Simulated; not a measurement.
# Si4Eu2, PBE: a self-consistent calculation at fixed positions

Program: an electronic-structure code (development build), plane waves with its own PAW datasets. The cell matches entry 1524978 of the Crystallography Open Database, at 1.046 times its volume per atom.

## Input

Lengths are in Å, energies in eV and positions fractional. Keys for the starting density, mixing and convergence are left out.

```yaml
crystal:
  lattice:
    - [4.11359871, 0.0, 0.0]
    - [-4.11359871, 7.12495194, 0.0]
    - [0.0, 0.0, 4.55013559]
  atoms:
    - { symbol: Si, position: [0.3333, 0.33335, 0.5], spin: 0.0 }
    - { symbol: Si, position: [0.3333, 0.83335, 0.5], spin: 0.0 }
    - { symbol: Si, position: [0.6666, 0.16665, 0.5], spin: 0.0 }
    - { symbol: Si, position: [0.6666, 0.66665, 0.5], spin: 0.0 }
    - { symbol: Eu, position: [0.0, 0.0, 0.0], spin: 7.0 }
    - { symbol: Eu, position: [0.0, 0.5, 0.0], spin: -7.0 }
kpoints:
  mp_grid: { grid: [5, 3, 4], shift: [0.5, 0.0, 0.5] }
magnetization:
  spin_polarized: true
scf:
  occupations: { method: fermi_dirac }
hamiltonian:
  pseudopotentials: { kind: paw }
  xc: pbe
basis:
  ecutwfc: 420
```

## Result

- Free energy: -20079.1067 eV per cell, -3346.5178 eV per atom (its zero depends on the PAW datasets)
- Energy extrapolated to zero smearing: -20079.0242 eV per cell
- Valence electrons: 50
- k-points at the start of the run: 16
- Spin: collinear
- Total spin moment of the cell: about 0.0 μB

Electrons near each atom are the smooth valence density's integral over a sphere (radii in Å: Si 1.40, Eu 1.40). The spheres may overlap, only waves up to 11 Å⁻¹ are summed, and the values aren't ionic charges. The spin moments are the program's own, from other spheres that don't overlap.

| Atom | Electrons | Spin moment, μB |
|---|---|---|
| Si 1 | 3.46 | 0.01 |
| Si 2 | 3.46 | -0.01 |
| Si 3 | 3.46 | -0.01 |
| Si 4 | 3.46 | 0.01 |
| Eu 5 | 14.79 | 6.70 |
| Eu 6 | 14.79 | -6.70 |

Long-wave Fourier components of the smooth valence density, as its integral over the cell times exp(-iG·r), in electrons:

| h k l | d, Å | Re | Im |
|---|---|---|---|
| 0 0 1 | 4.550 | 16.5 | 0.00 |
| 1 0 0 | 3.562 | 18.9 | 0.00 |
| 1 -2 0 | 3.562 | 18.9 | 0.00 |
| 0 2 0 | 3.562 | 18.9 | 0.00 |
| 1 0 1 | 2.805 | 19.9 | 0.00 |
| 1 0 -1 | 2.805 | 19.9 | 0.00 |
| 1 -2 1 | 2.805 | 19.9 | 0.00 |
| 1 -2 -1 | 2.805 | 19.9 | 0.00 |
| 0 2 1 | 2.805 | 19.9 | 0.00 |
| 0 2 -1 | 2.805 | 19.9 | 0.00 |
| 0 0 2 | 2.275 | 15.3 | 0.00 |
| 2 -2 0 | 2.057 | 12.7 | 0.00 |
| 1 2 0 | 2.057 | 12.8 | 0.00 |
| 1 -4 0 | 2.057 | 12.8 | 0.00 |

This state isn't known to be the ground state.
